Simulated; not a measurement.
# Pb2Cd2Ag2, a composed functional: a self-consistent calculation at fixed positions

Program: an electronic-structure code (development build), plane waves with its own PAW datasets. The cell is a known structure type with other elements put in, at an estimated volume. It was generated, and needn't be a real material.

## Input

Lengths are in Å, energies in eV and positions fractional. Keys for the starting density, mixing and convergence are left out.

```yaml
crystal:
  lattice:
    - [2.328302, 4.032734, 0.0]
    - [-2.328302, 4.032734, 0.0]
    - [0.0, 0.0, 8.598689]
  atoms:
    - { symbol: Pb, position: [0.3333, 0.3334, 0.75] }
    - { symbol: Pb, position: [0.6666, 0.6667, 0.25] }
    - { symbol: Cd, position: [0.3333, 0.3334, 0.25] }
    - { symbol: Cd, position: [0.6666, 0.6667, 0.75] }
    - { symbol: Ag, position: [0.0, 0.0, 0.0] }
    - { symbol: Ag, position: [0.0, 0.0, 0.5] }
kpoints:
  mp_grid: { grid: [3, 3, 1], shift: [0, 0, 0] }
magnetization:
  spin_polarized: false
scf:
  occupations: { method: fermi_dirac }
hamiltonian:
  pseudopotentials: { kind: paw }
  xc:
    exchange: pbe
    correlation: pbe
    exx: [{ coeff: 0.289, omega: 0.752 }, { coeff: 0.068 }]
basis:
  ecutwfc: 420
```

## Result

The hybrid ran on the mesh above. Its free energy and density were then corrected to a 5×5×2 mesh, by adding the change that a PBE run showed between the two meshes.

- Free energy: -55520.9912 eV per cell, -9253.4985 eV per atom (its zero depends on the PAW datasets)
- Valence electrons: 106
- k-points at the start of the run: 4
- Spin: not polarised

Electrons near each atom are the smooth valence density's integral over a sphere (radii in Å: Pb 1.40, Cd 1.40, Ag 1.40). The spheres may overlap, only waves up to 11 Å⁻¹ are summed, and the values aren't ionic charges.

| Atom | Electrons |
|---|---|
| Pb 1 | 12.12 |
| Pb 2 | 12.12 |
| Cd 3 | 18.84 |
| Cd 4 | 18.84 |
| Ag 5 | 17.85 |
| Ag 6 | 17.85 |

Long-wave Fourier components of the smooth valence density, as its integral over the cell times exp(-iG·r), in electrons:

| h k l | d, Å | Re | Im |
|---|---|---|---|
| 0 0 2 | 4.299 | -21.6 | 0.00 |
| 0 1 0 | 4.033 | 4.60 | 0.01 |
| 1 0 0 | 4.033 | 4.60 | -0.01 |
| 1 1 0 | 4.033 | 4.62 | 0.00 |
| 0 1 1 | 3.651 | -10.6 | 0.00 |
| 0 1 -1 | 3.651 | 10.6 | 0.00 |
| 1 0 1 | 3.651 | -10.6 | 0.00 |
| 1 0 -1 | 3.651 | 10.6 | 0.00 |
| 1 1 1 | 3.651 | 10.6 | 0.00 |
| 1 1 -1 | 3.651 | -10.6 | 0.00 |
| 0 1 2 | 2.941 | 45.5 | -0.01 |
| 0 1 -2 | 2.941 | 45.5 | -0.01 |
| 1 0 2 | 2.941 | 45.5 | 0.01 |
| 1 0 -2 | 2.941 | 45.5 | 0.01 |

This state isn't known to be the ground state.
